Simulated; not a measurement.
# Pb2H2, PBE: a self-consistent calculation at fixed positions

Program: an electronic-structure code (development build), plane waves with its own PAW datasets. The cell is a known structure type with other elements put in, at an estimated volume, with no exact symmetry. It was generated, and needn't be a real material.

## Input

Lengths are in Å, energies in eV and positions fractional. Keys for the starting density, mixing and convergence are left out.

```yaml
crystal:
  lattice:
    - [4.73526992, 0.01461351, -0.11302929]
    - [-2.35498009, 3.88790223, 0.24818145]
    - [-0.15936179, 0.31203983, 6.73484678]
  atoms:
    - { symbol: Pb, position: [0.329496, 0.700384, 0.080096] }
    - { symbol: Pb, position: [0.692788, 0.330341, 0.926013] }
    - { symbol: H, position: [0.313963, 0.675053, 0.341647] }
    - { symbol: H, position: [0.659874, 0.327879, 0.670598] }
kpoints:
  mp_grid: { grid: [5, 5, 3], shift: [0.0, 0.0, 0.5] }
magnetization:
  spin_polarized: false
scf:
  occupations: { method: fermi_dirac, width: 0.0401 }
  lower_state_search: "off"
hamiltonian:
  pseudopotentials: { kind: paw }
  xc: pbe
basis:
  ecutwfc: 420
```

## Result

- Free energy: -23841.8016 eV per cell, -5960.4504 eV per atom (its zero depends on the PAW datasets)
- Energy extrapolated to zero smearing: -23841.8016 eV per cell
- Valence electrons: 30
- k-points at the start of the run: 38
- Spin: not polarised

Electrons near each atom are the smooth valence density's integral over a sphere (radii in Å: Pb 1.40, H 0.66). The spheres may overlap, only waves up to 11 Å⁻¹ are summed, and the values aren't ionic charges.

| Atom | Electrons |
|---|---|
| Pb 1 | 12.28 |
| Pb 2 | 12.30 |
| H 3 | 0.64 |
| H 4 | 0.65 |

Long-wave Fourier components of the smooth valence density, as its integral over the cell times exp(-iG·r), in electrons:

| h k l | d, Å | Re | Im |
|---|---|---|---|
| 0 0 1 | 6.706 | 20.4 | -0.38 |
| 1 0 0 | 4.058 | -8.82 | 0.50 |
| 1 -1 0 | 4.023 | -13.8 | -0.43 |
| 0 1 0 | 3.882 | -8.20 | 0.72 |
| 1 -1 -1 | 3.596 | -17.2 | -0.84 |
| 0 1 1 | 3.508 | 2.73 | -0.21 |
| 1 0 1 | 3.485 | -14.4 | 1.18 |
| 1 0 -1 | 3.458 | 2.35 | 0.14 |
| 0 0 2 | 3.353 | 8.93 | -0.32 |
| 1 -1 1 | 3.320 | -2.65 | 0.05 |
| 0 1 -1 | 3.228 | -13.3 | 0.94 |
| 1 -1 -2 | 2.698 | -11.9 | -0.63 |
| 0 1 2 | 2.667 | 6.13 | -0.86 |
| 1 0 2 | 2.596 | -11.1 | 1.37 |

This state isn't known to be the ground state.
